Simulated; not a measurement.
# Ca2In4P4, a composed functional: a self-consistent calculation at fixed positions

Program: an electronic-structure code (development build), plane waves with its own PAW datasets. The cell is a slab in vacuum. It was generated, and needn't be a real material.

## Input

Lengths are in Å, energies in eV and positions fractional. Keys for the starting density, mixing and convergence are left out.

```yaml
crystal:
  lattice:
    - [4.108532, 0.0, 0.0]
    - [0.328539, -17.664083, 0.0]
    - [0.0, 0.0, 19.45774065]
  atoms:
    - { symbol: Ca, position: [0.426156, 0.513635, 0.56315586] }
    - { symbol: Ca, position: [0.371755, 0.004911, 0.55204124] }
    - { symbol: In, position: [0.932553, 0.332535, 0.50181746] }
    - { symbol: In, position: [0.378279, 0.830649, 0.43705027] }
    - { symbol: In, position: [0.877509, 0.178833, 0.5080411] }
    - { symbol: In, position: [0.40222, 0.672766, 0.43819922] }
    - { symbol: P, position: [0.443209, 0.386944, 0.44139884] }
    - { symbol: P, position: [0.886885, 0.907673, 0.50699303] }
    - { symbol: P, position: [0.428535, 0.100264, 0.43684414] }
    - { symbol: P, position: [0.925274, 0.610374, 0.49083797] }
kpoints:
  mp_grid: { grid: [5, 1, 1], shift: [0.5, 0.5, 0.0] }
magnetization:
  spin_polarized: false
scf:
  occupations: { method: fermi_dirac }
  lower_state_search: "off"
hamiltonian:
  pseudopotentials: { kind: paw }
  xc: { exchange: r2scan, correlation: pbesol }
efield:
  axis: 3
  dipole_correction: true
basis:
  ecutwfc: 500
```

## Result

- Free energy: -29176.9425 eV per cell, -2917.6943 eV per atom (its zero depends on the PAW datasets)
- Energy extrapolated to zero smearing: -29176.8558 eV per cell
- Valence electrons: 92
- k-points at the start of the run: 3
- Spin: not polarised

Electrons near each atom are the smooth valence density's integral over a sphere (radii in Å: Ca 1.40, In 1.40, P 1.39). The spheres may overlap, only waves up to 11 Å⁻¹ are summed, and the values aren't ionic charges.

| Atom | Electrons |
|---|---|
| Ca 1 | 8.26 |
| Ca 2 | 8.41 |
| In 3 | 11.45 |
| In 4 | 11.26 |
| In 5 | 11.34 |
| In 6 | 11.40 |
| P 7 | 4.25 |
| P 8 | 4.31 |
| P 9 | 4.12 |
| P 10 | 4.43 |

Long-wave Fourier components of the smooth valence density, as its integral over the cell times exp(-iG·r), in electrons:

| h k l | d, Å | Re | Im |
|---|---|---|---|
| 0 0 1 | 19.458 | -86.4 | -5.99 |
| 0 1 0 | 17.664 | 0.06 | 0.02 |
| 0 1 1 | 13.079 | 6.31 | 0.85 |
| 0 1 -1 | 13.079 | -6.76 | 1.54 |
| 0 0 2 | 9.729 | 71.4 | 10.2 |
| 0 2 0 | 8.832 | -4.34 | -0.86 |
| 0 1 2 | 8.522 | -11.2 | -4.25 |
| 0 1 -2 | 8.522 | 12.4 | -4.82 |
| 0 2 1 | 8.042 | 5.26 | 10.3 |
| 0 2 -1 | 8.042 | 3.89 | -8.83 |
| 0 2 2 | 6.539 | -6.45 | -17.4 |
| 0 2 -2 | 6.539 | -3.89 | 16.7 |
| 0 0 3 | 6.486 | -51.0 | -11.6 |
| 0 1 3 | 6.088 | 13.9 | 9.44 |

This state isn't known to be the ground state.
